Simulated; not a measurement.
# Ba2O6MnW, r2SCAN: a self-consistent calculation at fixed positions

Program: an electronic-structure code (development build), plane waves with its own PAW datasets. The cell is strained, with displaced atoms. It was generated, and needn't be a real material.

## Input

Lengths are in Å, energies in eV and positions fractional. Keys for the starting density, mixing and convergence are left out.

```yaml
crystal:
  lattice:
    - [0.006444, 4.211842, 4.222657]
    - [4.153538, 0.030089, 4.199011]
    - [4.196207, 4.230865, -0.01258]
  atoms:
    - { symbol: Ba, position: [0.274777, 0.289343, 0.224496] }
    - { symbol: Ba, position: [0.756784, 0.809496, 0.709754] }
    - { symbol: O, position: [0.747861, 0.280218, 0.203995] }
    - { symbol: O, position: [0.250887, 0.674339, 0.249495] }
    - { symbol: O, position: [0.240964, 0.743306, 0.752436] }
    - { symbol: O, position: [0.744704, 0.21986, 0.771963] }
    - { symbol: O, position: [0.250979, 0.252874, 0.771239] }
    - { symbol: O, position: [0.777096, 0.721242, 0.252068] }
    - { symbol: Mn, position: [0.995767, 0.992912, 0.98361] }
    - { symbol: W, position: [0.497569, 0.478641, 0.482562] }
kpoints:
  mp_grid: { grid: [4, 4, 4], shift: [0.5, 0.5, 0.0] }
magnetization:
  spin_polarized: false
scf:
  occupations: { method: gaussian, width: 0.0216 }
  lower_state_search: "off"
hamiltonian:
  pseudopotentials: { kind: paw }
  xc: r2scan
basis:
  ecutwfc: 500
```

## Result

- Free energy: -29647.4263 eV per cell, -2964.7426 eV per atom (its zero depends on the PAW datasets)
- Energy extrapolated to zero smearing: -29647.4236 eV per cell
- Valence electrons: 85
- k-points at the start of the run: 32
- Spin: not polarised

Electrons near each atom are the smooth valence density's integral over a sphere (radii in Å: Ba 1.40, O 0.95, Mn 1.40, W 1.40). The spheres may overlap, only waves up to 11 Å⁻¹ are summed, and the values aren't ionic charges.

| Atom | Electrons |
|---|---|
| Ba 1 | 7.47 |
| Ba 2 | 7.37 |
| O 3 | 5.66 |
| O 4 | 5.71 |
| O 5 | 5.63 |
| O 6 | 5.65 |
| O 7 | 5.65 |
| O 8 | 5.61 |
| Mn 9 | 14.59 |
| W 10 | 12.30 |

Long-wave Fourier components of the smooth valence density, as the integral over the cell of the density times exp(-iG·r), in electrons:

| h k l | d, Å | Re | Im |
|---|---|---|---|
| 0 0 1 | 4.876 | 4.78 | 0.18 |
| 1 1 1 | 4.857 | 4.28 | 0.27 |
| 1 0 0 | 4.847 | 2.50 | 0.17 |
| 0 1 0 | 4.810 | -0.68 | -1.56 |
| 1 1 0 | 4.217 | 21.0 | 9.95 |
| 1 0 1 | 4.206 | 20.6 | 2.24 |
| 0 1 1 | 4.171 | 20.0 | 7.31 |
| 2 1 1 | 2.982 | 14.8 | 2.15 |
| 1 1 2 | 2.979 | 14.8 | 0.19 |
| 1 0 -1 | 2.978 | 14.9 | -1.74 |
| 0 1 -1 | 2.974 | 14.4 | -10.4 |
| 1 2 1 | 2.953 | 11.4 | 6.31 |
| 1 -1 0 | 2.945 | 14.9 | 0.67 |
| 1 1 -1 | 2.547 | 5.12 | -1.29 |

This state isn't known to be the ground state. Spin polarisation was switched off, and a magnetic state may lie much lower.
